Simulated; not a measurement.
# F2S2Er2, PBE: a self-consistent calculation at fixed positions

Program: an electronic-structure code (development build), plane waves with its own PAW datasets. The cell is strained, with displaced atoms. It was generated, and needn't be a real material.

## Input

Lengths are in Å, energies in eV and positions fractional. Keys for the starting density, mixing and convergence are left out.

```yaml
crystal:
  lattice:
    - [3.844831, 0.02734, -0.00912]
    - [0.02734, 3.709234, 0.01438]
    - [-0.016587, 0.026155, 6.804799]
  atoms:
    - { symbol: F, position: [0.737784, 0.263121, 0.006765] }
    - { symbol: F, position: [0.242796, 0.750946, 0.984489] }
    - { symbol: S, position: [0.288424, 0.239096, 0.637234] }
    - { symbol: S, position: [0.745029, 0.786637, 0.341472] }
    - { symbol: Er, position: [0.225751, 0.268749, 0.222076] }
    - { symbol: Er, position: [0.714851, 0.768207, 0.761762] }
kpoints:
  mp_grid: { grid: [5, 5, 3], shift: [0.5, 0.5, 0.5] }
magnetization:
  spin_polarized: false
scf:
  occupations: { method: fermi_dirac }
  lower_state_search: "off"
hamiltonian:
  pseudopotentials: { kind: paw }
  xc: pbe
basis:
  ecutwfc: 420
```

## Result

- Free energy: -27603.0181 eV per cell, -4600.5030 eV per atom (its zero depends on the PAW datasets)
- Energy extrapolated to zero smearing: -27602.4466 eV per cell
- Valence electrons: 70
- k-points at the start of the run: 38
- Spin: not polarised

Electrons near each atom are the smooth valence density's integral over a sphere (radii in Å: F 0.96, S 1.32, Er 1.40). The spheres may overlap, only waves up to 11 Å⁻¹ are summed, and the values aren't ionic charges.

| Atom | Electrons |
|---|---|
| F 1 | 6.72 |
| F 2 | 6.73 |
| S 3 | 5.41 |
| S 4 | 5.37 |
| Er 5 | 19.92 |
| Er 6 | 19.95 |

Long-wave Fourier components of the smooth valence density, as its integral over the cell times exp(-iG·r), in electrons:

| h k l | d, Å | Re | Im |
|---|---|---|---|
| 0 0 1 | 6.805 | 12.1 | 0.20 |
| 1 0 0 | 3.845 | -2.34 | -0.11 |
| 0 1 0 | 3.709 | 0.56 | -0.06 |
| 0 0 2 | 3.402 | -20.5 | -2.69 |
| 1 0 -1 | 3.354 | 24.9 | 4.93 |
| 1 0 1 | 3.340 | -23.8 | -7.44 |
| 0 1 1 | 3.267 | -27.2 | 1.94 |
| 0 1 -1 | 3.246 | 24.8 | -4.26 |
| 1 1 0 | 2.689 | -20.7 | -0.92 |
| 1 -1 0 | 2.650 | 19.2 | 6.73 |
| 1 0 -2 | 2.554 | 9.32 | -0.33 |
| 1 0 2 | 2.542 | -7.39 | -1.46 |
| 0 1 2 | 2.517 | -11.7 | -0.12 |
| 1 1 1 | 2.502 | 9.70 | -0.12 |

This state isn't known to be the ground state.
